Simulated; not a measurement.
# Cl2N2Ca4, CAM-B3LYP: a self-consistent calculation at fixed positions

Program: an electronic-structure code (development build), plane waves with its own PAW datasets. The cell is a known structure type with other elements put in, then strained and with its atoms displaced. It was generated, and needn't be a real material.

## Input

Lengths are in Å, energies in eV and positions fractional. Keys for the starting density, mixing and convergence are left out.

```yaml
crystal:
  lattice:
    - [1.794939, 3.086488, -0.059282]
    - [-1.737427, 3.053284, 0.011857]
    - [-0.407002, -0.156652, 20.651501]
  atoms:
    - { symbol: Cl, position: [0.34366, 0.288112, 0.741756] }
    - { symbol: Cl, position: [0.651199, 0.676079, 0.250151] }
    - { symbol: "N", position: [0.991264, 0.96405, 0.998534] }
    - { symbol: "N", position: [0.006407, 0.980348, 0.499718] }
    - { symbol: Ca, position: [0.306411, 0.317784, 0.078647] }
    - { symbol: Ca, position: [0.737543, 0.605395, 0.586403] }
    - { symbol: Ca, position: [0.27276, 0.365758, 0.42336] }
    - { symbol: Ca, position: [0.621305, 0.655553, 0.912699] }
kpoints:
  mp_grid: { grid: [4, 4, 1], shift: [0, 0, 0] }
magnetization:
  spin_polarized: false
scf:
  occupations: { method: gaussian, width: 0.1145 }
hamiltonian:
  pseudopotentials: { kind: paw }
  xc: cam_b3lyp
basis:
  ecutwfc: 420
```

## Result

The hybrid ran on the mesh above. Its free energy and density were then corrected to a 6×6×1 mesh, by adding the change that a BLYP run showed between the two meshes.

- Free energy: -10235.9796 eV per cell, -1279.4975 eV per atom (its zero depends on the PAW datasets)
- Valence electrons: 64
- k-points at the start of the run: 10
- Spin: not polarised

Electrons near each atom are the smooth valence density's integral over a sphere (radii in Å: Cl 1.28, N 1.02, Ca 1.40). The spheres may overlap, only waves up to 11 Å⁻¹ are summed, and the values aren't ionic charges.

| Atom | Electrons |
|---|---|
| Cl 1 | 6.11 |
| Cl 2 | 6.07 |
| N 3 | 4.58 |
| N 4 | 4.61 |
| Ca 5 | 8.36 |
| Ca 6 | 8.31 |
| Ca 7 | 8.39 |
| Ca 8 | 8.32 |

Long-wave Fourier components of the smooth valence density, as the integral over the cell of the density times exp(-iG·r), in electrons:

| h k l | d, Å | Re | Im |
|---|---|---|---|
| 0 0 1 | 20.637 | -0.46 | 1.01 |
| 0 0 2 | 10.319 | 15.4 | -0.67 |
| 0 0 3 | 6.879 | 0.56 | 0.25 |
| 0 0 4 | 5.159 | 7.46 | 1.49 |
| 0 0 5 | 4.128 | -1.77 | -3.33 |
| 0 0 6 | 3.440 | -24.6 | -0.76 |
| 1 0 0 | 3.084 | -4.22 | -1.44 |
| 1 0 -1 | 3.070 | 0.16 | 0.24 |
| 1 1 0 | 3.069 | -8.87 | -1.20 |
| 1 1 -1 | 3.042 | -1.93 | -1.26 |
| 0 1 0 | 3.036 | -9.09 | -0.24 |
| 1 0 1 | 3.032 | -8.31 | -1.64 |
| 1 1 1 | 3.029 | 5.05 | 0.29 |
| 0 1 1 | 3.015 | 0.33 | 0.45 |

This state isn't known to be the ground state.
